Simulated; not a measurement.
# Yb4Ge8W4, LDA: a self-consistent calculation at fixed positions

Program: an electronic-structure code (development build), plane waves with its own PAW datasets. The cell is a known structure type with other elements put in, then strained and with its atoms displaced. It was generated, and needn't be a real material.

## Input

Lengths are in Å, energies in eV and positions fractional. Keys for the starting density, mixing and convergence are left out.

```yaml
crystal:
  lattice:
    - [8.336758, -0.001064, 0.005373]
    - [-0.00052, 4.074372, -0.000799]
    - [0.007123, -0.002165, 11.071122]
  atoms:
    - { symbol: Yb, position: [0.16065, 0.254088, 0.367807] }
    - { symbol: Yb, position: [0.360769, 0.689604, 0.853411] }
    - { symbol: Yb, position: [0.633617, 0.230028, 0.131734] }
    - { symbol: Yb, position: [0.911358, 0.733821, 0.656914] }
    - { symbol: Ge, position: [0.149138, 0.209698, 0.664328] }
    - { symbol: Ge, position: [0.340351, 0.719078, 0.158906] }
    - { symbol: Ge, position: [0.642033, 0.275494, 0.809839] }
    - { symbol: Ge, position: [0.867537, 0.727291, 0.318569] }
    - { symbol: Ge, position: [0.253549, 0.246581, 0.062859] }
    - { symbol: Ge, position: [0.274605, 0.804613, 0.574723] }
    - { symbol: Ge, position: [0.730085, 0.307135, 0.442893] }
    - { symbol: Ge, position: [0.760087, 0.748357, 0.943227] }
    - { symbol: W, position: [0.463293, 0.290434, 0.626464] }
    - { symbol: W, position: [0.018232, 0.776828, 0.136093] }
    - { symbol: W, position: [0.979342, 0.247444, 0.898682] }
    - { symbol: W, position: [0.511668, 0.765703, 0.371177] }
kpoints:
  mp_grid: { grid: [2, 5, 2], shift: [0.5, 0.5, 0.5] }
magnetization:
  spin_polarized: false
scf:
  occupations: { method: fermi_dirac, width: 0.0758 }
  lower_state_search: "off"
hamiltonian:
  pseudopotentials: { kind: paw }
  xc: lda
basis:
  ecutwfc: 420
```

## Result

- Free energy: -128482.0520 eV per cell, -8030.1282 eV per atom (its zero depends on the PAW datasets)
- Energy extrapolated to zero smearing: -128481.8806 eV per cell
- Valence electrons: 264
- k-points at the start of the run: 10
- Spin: not polarised

Electrons near each atom are the smooth valence density's integral over a sphere (radii in Å: Yb 1.40, Ge 1.40, W 1.40). The spheres may overlap, only waves up to 11 Å⁻¹ are summed, and the values aren't ionic charges.

| Atom | Electrons |
|---|---|
| Yb 1 | 21.95 |
| Yb 2 | 21.98 |
| Yb 3 | 21.97 |
| Yb 4 | 22.02 |
| Ge 5 | 13.26 |
| Ge 6 | 13.15 |
| Ge 7 | 12.96 |
| Ge 8 | 13.07 |
| Ge 9 | 13.09 |
| Ge 10 | 13.28 |
| Ge 11 | 12.87 |
| Ge 12 | 12.96 |
| W 13 | 12.27 |
| W 14 | 12.16 |
| W 15 | 11.96 |
| W 16 | 12.00 |

Long-wave Fourier components of the smooth valence density, as its integral over the cell times exp(-iG·r), in electrons:

| h k l | d, Å | Re | Im |
|---|---|---|---|
| 0 0 1 | 11.071 | 2.34 | 2.76 |
| 1 0 0 | 8.337 | -0.01 | -11.2 |
| 1 0 1 | 6.664 | -9.87 | 9.26 |
| 1 0 -1 | 6.656 | -15.1 | 5.46 |
| 0 0 2 | 5.536 | -10.0 | -6.37 |
| 1 0 2 | 4.614 | -15.6 | -3.30 |
| 1 0 -2 | 4.609 | 9.64 | 2.56 |
| 2 0 0 | 4.168 | -23.5 | 5.21 |
| 0 1 0 | 4.074 | -9.61 | -0.97 |
| 2 0 1 | 3.903 | -31.0 | 11.6 |
| 2 0 -1 | 3.899 | 23.4 | -5.95 |
| 0 1 -1 | 3.824 | 8.07 | 7.15 |
| 0 1 1 | 3.823 | -10.5 | -2.92 |
| 0 0 3 | 3.690 | 7.06 | -10.4 |

This state isn't known to be the ground state.
